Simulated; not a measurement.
# Br8Ti4, PBE: a self-consistent calculation at fixed positions

Program: an electronic-structure code (development build), plane waves with its own PAW datasets. The cell is strained, with displaced atoms. It was generated, and needn't be a real material.

## Input

Lengths are in Å, energies in eV and positions fractional. Keys for the starting density, mixing and convergence are left out.

```yaml
crystal:
  lattice:
    - [5.385212, 2.961219, 0.001891]
    - [-3.69127, 6.097598, 0.211376]
    - [-0.092843, 0.164714, 6.186755]
  atoms:
    - { symbol: Br, position: [0.190984, 0.282007, 0.239528] }
    - { symbol: Br, position: [0.130398, 0.768331, 0.235335] }
    - { symbol: Br, position: [0.692508, 0.00137, 0.250298] }
    - { symbol: Br, position: [0.68081, 0.485479, 0.28263] }
    - { symbol: Br, position: [0.339603, 0.487083, 0.780899] }
    - { symbol: Br, position: [0.346452, 0.98852, 0.737716] }
    - { symbol: Br, position: [0.845891, 0.239033, 0.744357] }
    - { symbol: Br, position: [0.83003, 0.779791, 0.70678] }
    - { symbol: Ti, position: [0.006098, 0.011246, 0.002639] }
    - { symbol: Ti, position: [0.9883, 0.50129, 0.014448] }
    - { symbol: Ti, position: [0.524215, 0.248326, 0.032781] }
    - { symbol: Ti, position: [0.487865, 0.736763, 0.952377] }
kpoints:
  mp_grid: { grid: [3, 3, 3], shift: [0.0, 0.5, 0.0] }
magnetization:
  spin_polarized: false
scf:
  occupations: { method: methfessel_paxton, width: 0.0782 }
  lower_state_search: "off"
hamiltonian:
  pseudopotentials: { kind: paw }
  xc: pbe
basis:
  ecutwfc: 420
```

## Result

- Free energy: -32273.7904 eV per cell, -2689.4825 eV per atom (its zero depends on the PAW datasets)
- Energy extrapolated to zero smearing: -32273.7894 eV per cell
- Valence electrons: 104
- k-points at the start of the run: 14
- Spin: not polarised

Electrons near each atom are the smooth valence density's integral over a sphere (radii in Å: Br 1.40, Ti 1.40). The spheres may overlap, only waves up to 11 Å⁻¹ are summed, and the values aren't ionic charges.

| Atom | Electrons |
|---|---|
| Br 1 | 6.29 |
| Br 2 | 6.27 |
| Br 3 | 6.25 |
| Br 4 | 6.19 |
| Br 5 | 6.34 |
| Br 6 | 6.22 |
| Br 7 | 6.21 |
| Br 8 | 6.14 |
| Ti 9 | 11.12 |
| Ti 10 | 11.00 |
| Ti 11 | 11.08 |
| Ti 12 | 11.06 |

Long-wave Fourier components of the smooth valence density, as its integral over the cell times exp(-iG·r), in electrons:

| h k l | d, Å | Re | Im |
|---|---|---|---|
| 0 1 0 | 7.112 | 0.22 | -1.38 |
| 0 0 1 | 6.178 | 39.5 | -0.35 |
| 1 0 0 | 6.140 | 1.35 | 2.40 |
| 0 1 1 | 4.810 | -6.22 | 0.18 |
| 1 -1 0 | 4.747 | 0.04 | 0.14 |
| 1 1 0 | 4.555 | 2.93 | 1.45 |
| 0 1 -1 | 4.531 | 3.61 | -3.84 |
| 1 0 1 | 4.361 | 1.75 | -5.45 |
| 1 0 -1 | 4.350 | -0.69 | 1.29 |
| 1 -1 -1 | 3.836 | 4.77 | 0.53 |
| 1 1 1 | 3.739 | 9.10 | 1.12 |
| 1 -1 1 | 3.696 | -8.13 | 1.84 |
| 1 1 -1 | 3.598 | -2.32 | -1.21 |
| 0 2 0 | 3.556 | 0.56 | 2.05 |

This state isn't known to be the ground state.
